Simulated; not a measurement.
# As2CaZn2SrPt3Al2, a composed functional: a self-consistent calculation at fixed positions

Program: an electronic-structure code (development build), plane waves with its own PAW datasets. The cell is a stack of two films. It was generated, and needn't be a real material.

## Input

Lengths are in Å, energies in eV and positions fractional. Keys for the starting density, mixing and convergence are left out.

```yaml
crystal:
  lattice:
    - [4.776377, -0.023008, 0.05924]
    - [-2.408114, 4.19628, -0.08029]
    - [0.128061, -0.126482, 10.526759]
  atoms:
    - { symbol: As, position: [0.402884, 0.607554, 0.351896] }
    - { symbol: As, position: [0.751186, 0.333399, 0.145241] }
    - { symbol: Ca, position: [0.031263, 0.034087, 0.239627] }
    - { symbol: Zn, position: [0.459225, 0.730354, 0.050634] }
    - { symbol: Zn, position: [0.706332, 0.303853, 0.414956] }
    - { symbol: Sr, position: [0.541656, 0.365532, 0.859086] }
    - { symbol: Pt, position: [0.122896, 0.428773, 0.607427] }
    - { symbol: Pt, position: [0.034877, 0.870841, 0.620828] }
    - { symbol: Pt, position: [0.543726, 0.895715, 0.60255] }
    - { symbol: Al, position: [0.293359, 0.750499, 0.881309] }
    - { symbol: Al, position: [0.936946, 0.005565, 0.83132] }
kpoints:
  mp_grid: { grid: [4, 4, 2], shift: [0.5, 0.5, 0.5] }
magnetization:
  spin_polarized: false
scf:
  occupations: { method: fermi_dirac }
  lower_state_search: "off"
hamiltonian:
  pseudopotentials: { kind: paw }
  xc: { exchange: r2scan, correlation: pbe }
basis:
  ecutwfc: 500
```

## Result

- Free energy: -60434.9076 eV per cell, -5494.0825 eV per atom (its zero depends on the PAW datasets)
- Energy extrapolated to zero smearing: -60434.8295 eV per cell
- Valence electrons: 134
- k-points at the start of the run: 16
- Spin: not polarised

Electrons near each atom are the smooth valence density's integral over a sphere (radii in Å: As 1.40, Ca 1.40, Zn 1.40, Sr 1.40, Pt 1.40, Al 1.40). The spheres may overlap, only waves up to 11 Å⁻¹ are summed, and the values aren't ionic charges.

| Atom | Electrons |
|---|---|
| As 1 | 14.05 |
| As 2 | 14.09 |
| Ca 3 | 8.57 |
| Zn 4 | 11.44 |
| Zn 5 | 11.11 |
| Sr 6 | 8.43 |
| Pt 7 | 17.68 |
| Pt 8 | 17.60 |
| Pt 9 | 17.75 |
| Al 10 | 2.65 |
| Al 11 | 2.42 |

Long-wave Fourier components of the smooth valence density, as its integral over the cell times exp(-iG·r), in electrons:

| h k l | d, Å | Re | Im |
|---|---|---|---|
| 0 0 1 | 10.522 | -28.8 | 2.34 |
| 0 0 2 | 5.261 | 4.69 | -32.1 |
| 0 1 0 | 4.184 | -7.97 | 4.86 |
| 1 -1 0 | 4.164 | -12.4 | 17.1 |
| 1 0 0 | 4.131 | -10.2 | 2.78 |
| 0 1 -1 | 3.920 | 6.63 | -15.3 |
| 1 -1 1 | 3.916 | 6.09 | -7.00 |
| 1 0 1 | 3.858 | 0.99 | 16.1 |
| 0 1 1 | 3.856 | -14.1 | 5.55 |
| 1 0 -1 | 3.833 | -21.4 | -0.99 |
| 1 -1 -1 | 3.828 | 1.99 | -11.6 |
| 0 0 3 | 3.507 | 16.3 | 16.9 |
| 1 -1 2 | 3.319 | -3.92 | 20.7 |
| 0 1 -2 | 3.313 | -13.9 | 21.9 |

This state isn't known to be the ground state.
